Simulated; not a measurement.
# Na2CdBi, r2SCAN: a self-consistent calculation at fixed positions

Program: an electronic-structure code (development build), plane waves with its own PAW datasets. The cell is a known structure type with other elements put in, then strained and with its atoms displaced. It was generated, and needn't be a real material.

## Input

Lengths are in Å, energies in eV and positions fractional. Keys for the starting density, mixing and convergence are left out.

```yaml
crystal:
  lattice:
    - [0.011554, 3.730793, 3.72604]
    - [3.733456, 0.01877, 3.718825]
    - [3.736484, 3.726606, 0.015742]
  atoms:
    - { symbol: Na, position: [0.502852, 0.515768, 0.471976] }
    - { symbol: Cd, position: [0.749348, 0.747349, 0.758579] }
    - { symbol: Bi, position: [0.98819, 0.998577, 0.002898] }
    - { symbol: Na, position: [0.248036, 0.248636, 0.253544] }
kpoints:
  mp_grid: { grid: [4, 4, 4], shift: [0.0, 0.0, 0.0] }
magnetization:
  spin_polarized: false
scf:
  occupations: { method: cold, width: 0.2505 }
  lower_state_search: "off"
hamiltonian:
  pseudopotentials: { kind: paw }
  xc: r2scan
basis:
  ecutwfc: 500
```

## Result

- Free energy: -23657.4498 eV per cell, -5914.3625 eV per atom (its zero depends on the PAW datasets)
- Energy extrapolated to zero smearing: -23657.4346 eV per cell
- Valence electrons: 53
- k-points at the start of the run: 36
- Spin: not polarised

Electrons near each atom are the smooth valence density's integral over a sphere (radii in Å: Na 1.40, Cd 1.40, Bi 1.40). The spheres may overlap, only waves up to 11 Å⁻¹ are summed, and the values aren't ionic charges.

| Atom | Electrons |
|---|---|
| Na 1 | 8.26 |
| Cd 2 | 18.68 |
| Bi 3 | 12.89 |
| Na 4 | 8.29 |

Long-wave Fourier components of the smooth valence density, as its integral over the cell times exp(-iG·r), in electrons:

| h k l | d, Å | Re | Im |
|---|---|---|---|
| 1 1 1 | 4.314 | 2.76 | -8.50 |
| 1 0 0 | 4.297 | 3.30 | 9.69 |
| 0 0 1 | 4.290 | 4.13 | 7.22 |
| 0 1 0 | 4.285 | 3.12 | 9.58 |
| 0 1 1 | 3.729 | -5.57 | 1.13 |
| 1 0 1 | 3.719 | -5.64 | 2.51 |
| 1 1 0 | 3.715 | -5.63 | -0.50 |
| 1 1 2 | 2.639 | 31.3 | 0.56 |
| 2 1 1 | 2.636 | 31.4 | 0.90 |
| 1 2 1 | 2.635 | 31.4 | 0.09 |
| 1 0 -1 | 2.629 | 31.2 | 0.33 |
| 1 -1 0 | 2.628 | 31.3 | 0.81 |
| 0 1 -1 | 2.620 | 31.0 | -0.47 |
| 1 2 2 | 2.252 | 0.24 | 4.26 |

This state isn't known to be the ground state.
